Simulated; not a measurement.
# F2Cl8S2, PBE: a self-consistent calculation at fixed positions

Program: an electronic-structure code (development build), plane waves with its own PAW datasets. The cell is a known structure type with other elements put in, then strained and with its atoms displaced. It was generated, and needn't be a real material.

## Input

Lengths are in Å, energies in eV and positions fractional. Keys for the starting density, mixing and convergence are left out.

```yaml
crystal:
  lattice:
    - [8.222091, 0.005941, -0.035785]
    - [-2.187999, 5.612878, -0.000376]
    - [-1.727516, -0.152694, 6.619216]
  atoms:
    - { symbol: F, position: [0.775141, 0.114416, 0.231737] }
    - { symbol: F, position: [0.207892, 0.866421, 0.726624] }
    - { symbol: Cl, position: [0.544756, 0.084836, 0.267613] }
    - { symbol: Cl, position: [0.458157, 0.915263, 0.741804] }
    - { symbol: Cl, position: [0.063822, 0.124927, 0.358906] }
    - { symbol: Cl, position: [0.910615, 0.866152, 0.650948] }
    - { symbol: S, position: [0.715284, 0.28887, 0.98351] }
    - { symbol: S, position: [0.294745, 0.69918, 0.023046] }
    - { symbol: Cl, position: [0.696259, 0.453187, 0.440911] }
    - { symbol: Cl, position: [0.289288, 0.542417, 0.54994] }
    - { symbol: Cl, position: [0.880919, 0.733218, 0.152258] }
    - { symbol: Cl, position: [0.112078, 0.238359, 0.846798] }
kpoints:
  mp_grid: { grid: [3, 3, 3], shift: [0.5, 0.5, 0.0] }
magnetization:
  spin_polarized: false
scf:
  occupations: { method: fermi_dirac }
  lower_state_search: "off"
hamiltonian:
  pseudopotentials: { kind: paw }
  xc: pbe
basis:
  ecutwfc: 420
```

## Result

- Free energy: -12043.1373 eV per cell, -1003.5948 eV per atom (its zero depends on the PAW datasets)
- Energy extrapolated to zero smearing: -12042.8984 eV per cell
- Valence electrons: 82
- k-points at the start of the run: 14
- Spin: not polarised

Electrons near each atom are the smooth valence density's integral over a sphere (radii in Å: F 0.96, Cl 1.28, S 1.32). The spheres may overlap, only waves up to 11 Å⁻¹ are summed, and the values aren't ionic charges.

| Atom | Electrons |
|---|---|
| F 1 | 6.59 |
| F 2 | 6.55 |
| Cl 3 | 6.08 |
| Cl 4 | 6.02 |
| Cl 5 | 5.94 |
| Cl 6 | 5.95 |
| S 7 | 4.82 |
| S 8 | 4.71 |
| Cl 9 | 6.01 |
| Cl 10 | 5.99 |
| Cl 11 | 5.96 |
| Cl 12 | 5.95 |

Long-wave Fourier components of the smooth valence density, as the integral over the cell of the density times exp(-iG·r), in electrons:

| h k l | d, Å | Re | Im |
|---|---|---|---|
| 1 0 0 | 7.423 | 5.17 | 1.16 |
| 0 0 1 | 6.611 | -3.15 | -0.26 |
| 1 0 -1 | 5.689 | -19.7 | 0.67 |
| 0 1 0 | 5.613 | 12.9 | 0.56 |
| 1 -1 0 | 5.526 | -7.27 | 0.70 |
| 1 -1 -1 | 4.621 | -9.05 | 0.45 |
| 1 0 1 | 4.421 | 19.0 | 2.50 |
| 0 1 -1 | 4.332 | 12.9 | -1.44 |
| 0 1 1 | 4.228 | -8.86 | -0.35 |
| 1 -1 1 | 3.940 | -5.43 | 1.64 |
| 1 1 0 | 3.862 | 11.7 | 1.08 |
| 2 -1 0 | 3.778 | 27.9 | 0.27 |
| 2 0 0 | 3.711 | -10.1 | -0.73 |
| 2 -1 -1 | 3.676 | 0.65 | -1.90 |

This state isn't known to be the ground state.
